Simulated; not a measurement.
# Ho3As4, r2SCAN: a self-consistent calculation at fixed positions

Program: an electronic-structure code (development build), plane waves with its own PAW datasets. The cell is a crystal's, with a point defect. It was generated, and needn't be a real material.

## Input

Lengths are in Å, energies in eV and positions fractional. Keys for the starting density, mixing and convergence are left out.

```yaml
crystal:
  lattice:
    - [2.042708, 3.59236, -0.033147]
    - [-2.061261, 3.603072, 0.023601]
    - [-0.19195, -0.018644, 13.612237]
  atoms:
    - { symbol: Ho, position: [0.332777, 0.271308, 0.109232] }
    - { symbol: Ho, position: [0.197605, 0.400596, 0.384427] }
    - { symbol: Ho, position: [0.688489, 0.727715, 0.880247] }
    - { symbol: As, position: [0.014679, 0.091957, 0.986179] }
    - { symbol: As, position: [0.038169, 0.008475, 0.530009] }
    - { symbol: As, position: [0.597111, 0.771185, 0.239986] }
    - { symbol: As, position: [0.265336, 0.350122, 0.754689] }
kpoints:
  mp_grid: { grid: [5, 5, 2], shift: [0.5, 0.0, 0.5] }
magnetization:
  spin_polarized: false
scf:
  occupations: { method: fermi_dirac, width: 0.0933 }
  lower_state_search: standard
hamiltonian:
  pseudopotentials: { kind: paw }
  xc: r2scan
basis:
  ecutwfc: 500
```

## Result

- Free energy: -53445.7459 eV per cell, -7635.1066 eV per atom (its zero depends on the PAW datasets)
- Energy extrapolated to zero smearing: -53445.2387 eV per cell
- Valence electrons: 123
- k-points at the start of the run: 25
- Spin: not polarised

Electrons near each atom are the smooth valence density's integral over a sphere (radii in Å: Ho 1.40, As 1.40). The spheres may overlap, only waves up to 11 Å⁻¹ are summed, and the values aren't ionic charges.

| Atom | Electrons |
|---|---|
| Ho 1 | 19.06 |
| Ho 2 | 18.79 |
| Ho 3 | 18.98 |
| As 4 | 14.43 |
| As 5 | 13.72 |
| As 6 | 14.22 |
| As 7 | 13.80 |

Long-wave Fourier components of the smooth valence density, as its integral over the cell times exp(-iG·r), in electrons:

| h k l | d, Å | Re | Im |
|---|---|---|---|
| 0 0 1 | 13.608 | 17.0 | -8.47 |
| 0 0 2 | 6.804 | 6.07 | 15.3 |
| 0 0 3 | 4.536 | -10.8 | -5.71 |
| 1 1 0 | 3.598 | -33.9 | -0.97 |
| 0 1 0 | 3.572 | -0.67 | -13.4 |
| 1 0 0 | 3.556 | 3.53 | -21.6 |
| 1 1 -1 | 3.481 | -14.0 | -17.6 |
| 1 1 1 | 3.476 | -9.62 | -0.21 |
| 0 1 1 | 3.475 | -0.27 | 3.38 |
| 1 0 -1 | 3.462 | -4.39 | 3.41 |
| 0 1 -1 | 3.436 | 8.90 | -2.00 |
| 1 0 1 | 3.419 | -22.3 | 20.6 |
| 0 0 4 | 3.402 | -2.54 | -2.49 |
| 0 1 2 | 3.193 | 4.44 | -25.3 |

This state isn't known to be the ground state.
